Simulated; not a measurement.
# B2YIr3, PBE with spin-orbit coupling: a self-consistent calculation at fixed positions

Program: an electronic-structure code (development build), plane waves with its own PAW datasets. The cell is strained, with displaced atoms. It was generated, and needn't be a real material.

## Input

Lengths are in Å, energies in eV and positions fractional. Keys for the starting density, mixing and convergence are left out.

```yaml
crystal:
  lattice:
    - [2.62289, 4.551451, -0.036542]
    - [2.740511, -4.619435, 0.060983]
    - [0.006347, 0.031901, -3.146438]
  atoms:
    - { symbol: B, position: [0.327096, 0.664115, 0.956426] }
    - { symbol: B, position: [0.661836, 0.348469, 0.040191] }
    - { symbol: "Y", position: [0.95853, 0.979804, 0.984539] }
    - { symbol: Ir, position: [0.504648, 0.986656, 0.490765], spin: 1, spin_axis: [0.00202, 0.01014, -0.99995] }
    - { symbol: Ir, position: [0.992828, 0.489686, 0.484351], spin: 1, spin_axis: [0.00202, 0.01014, -0.99995] }
    - { symbol: Ir, position: [0.506441, 0.527128, 0.499915], spin: 1, spin_axis: [0.00202, 0.01014, -0.99995] }
kpoints:
  mp_grid: { grid: [4, 4, 6], shift: [0.0, 0.0, 0.0] }
magnetization:
  noncollinear: true
  spin_orbit: true
scf:
  occupations: { method: fermi_dirac }
hamiltonian:
  pseudopotentials: { kind: paw_fr }
  xc: pbe
basis:
  ecutwfc: 420
```

## Result

- Free energy: -40065.5263 eV per cell, -6677.5877 eV per atom (its zero depends on the PAW datasets)
- Energy extrapolated to zero smearing: -40065.4869 eV per cell
- Valence electrons: 68
- k-points at the start of the run: 96
- Spin: spinor wavefunctions, with every site's spin moment under 0.01 μB

Electrons near each atom are the smooth valence density's integral over a sphere (radii in Å: B 1.15, Y 1.40, Ir 1.40). The spheres may overlap, only waves up to 11 Å⁻¹ are summed, and the values aren't ionic charges.

| Atom | Electrons |
|---|---|
| B 1 | 3.43 |
| B 2 | 3.22 |
| Y 3 | 9.07 |
| Ir 4 | 16.46 |
| Ir 5 | 16.50 |
| Ir 6 | 16.64 |

Long-wave Fourier components of the smooth valence density, as its integral over the cell times exp(-iG·r), in electrons:

| h k l | d, Å | Re | Im |
|---|---|---|---|
| 0 1 0 | 4.681 | -7.92 | 3.66 |
| 1 -1 0 | 4.584 | -7.67 | 4.42 |
| 1 0 0 | 4.578 | -8.01 | 3.48 |
| 0 0 1 | 3.146 | -22.7 | -1.06 |
| 1 -2 0 | 2.684 | -1.69 | -1.33 |
| 1 1 0 | 2.681 | -2.68 | -1.59 |
| 2 -1 0 | 2.626 | -2.64 | -0.27 |
| 0 1 -1 | 2.626 | 12.3 | -1.81 |
| 1 -1 1 | 2.619 | 11.4 | -0.02 |
| 1 0 1 | 2.603 | 12.2 | 0.16 |
| 0 1 1 | 2.596 | 10.9 | -0.24 |
| 1 0 -1 | 2.583 | 11.1 | 0.03 |
| 1 -1 -1 | 2.569 | 12.1 | -3.38 |
| 0 2 0 | 2.340 | 24.3 | 0.72 |

This state isn't known to be the ground state.
